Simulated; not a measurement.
# Tl2S4Cr, r2SCAN: a self-consistent calculation at fixed positions

Program: an electronic-structure code (development build), plane waves with its own PAW datasets. The cell is a crystal's, with a point defect. It was generated, and needn't be a real material.

## Input

Lengths are in Å, energies in eV and positions fractional. Keys for the starting density, mixing and convergence are left out.

```yaml
crystal:
  lattice:
    - [5.551401, 3.076789, -0.036197]
    - [-1.877972, 3.124429, -0.009171]
    - [-1.892126, 1.01143, 7.467647]
  atoms:
    - { symbol: Tl, position: [0.080965, 0.749226, 0.507495] }
    - { symbol: Tl, position: [0.549126, 0.217073, 0.512732] }
    - { symbol: S, position: [0.195391, 0.380614, 0.173313] }
    - { symbol: S, position: [0.71587, 0.913797, 0.169466] }
    - { symbol: Cr, position: [0.515197, 0.537463, 0.006246] }
    - { symbol: S, position: [0.273894, 0.067376, 0.808416] }
    - { symbol: S, position: [0.80259, 0.607057, 0.829792] }
kpoints:
  mp_grid: { grid: [3, 5, 3], shift: [0.0, 0.5, 0.0] }
magnetization:
  spin_polarized: false
scf:
  occupations: { method: fermi_dirac }
  lower_state_search: "off"
hamiltonian:
  pseudopotentials: { kind: paw }
  xc: r2scan
total_charge: -2
basis:
  ecutwfc: 500
```

## Result

- Free energy: -29909.3388 eV per cell, -4272.7627 eV per atom (its zero depends on the PAW datasets)
- Energy extrapolated to zero smearing: -29909.2152 eV per cell
- Valence electrons: 66
- k-points at the start of the run: 23
- Spin: not polarised

Electrons near each atom are the smooth valence density's integral over a sphere (radii in Å: Tl 1.40, S 1.32, Cr 1.40). The spheres may overlap, only waves up to 11 Å⁻¹ are summed, and the values aren't ionic charges.

| Atom | Electrons |
|---|---|
| Tl 1 | 11.28 |
| Tl 2 | 11.28 |
| S 3 | 5.21 |
| S 4 | 5.34 |
| Cr 5 | 13.21 |
| S 6 | 5.30 |
| S 7 | 5.24 |

Long-wave Fourier components of the smooth valence density, as its integral over the cell times exp(-iG·r), in electrons:

| h k l | d, Å | Re | Im |
|---|---|---|---|
| 0 0 1 | 7.466 | -0.43 | 1.20 |
| 1 0 0 | 6.270 | -11.8 | -0.87 |
| 1 0 -1 | 5.205 | -10.7 | 3.36 |
| 1 0 1 | 4.479 | -9.44 | 3.64 |
| 0 0 2 | 3.733 | 18.4 | -3.52 |
| 0 1 0 | 3.544 | -7.44 | 2.75 |
| 0 1 1 | 3.535 | -12.1 | 3.29 |
| 1 0 -2 | 3.445 | -10.8 | -1.22 |
| 1 -1 -1 | 3.176 | 7.86 | 15.5 |
| 2 0 0 | 3.135 | 9.32 | -12.7 |
| 1 1 0 | 3.087 | 4.91 | 9.69 |
| 1 -1 0 | 3.083 | 6.08 | -11.2 |
| 2 0 -1 | 3.061 | -0.07 | 8.07 |
| 1 0 2 | 3.013 | -10.2 | 1.76 |

This state isn't known to be the ground state.
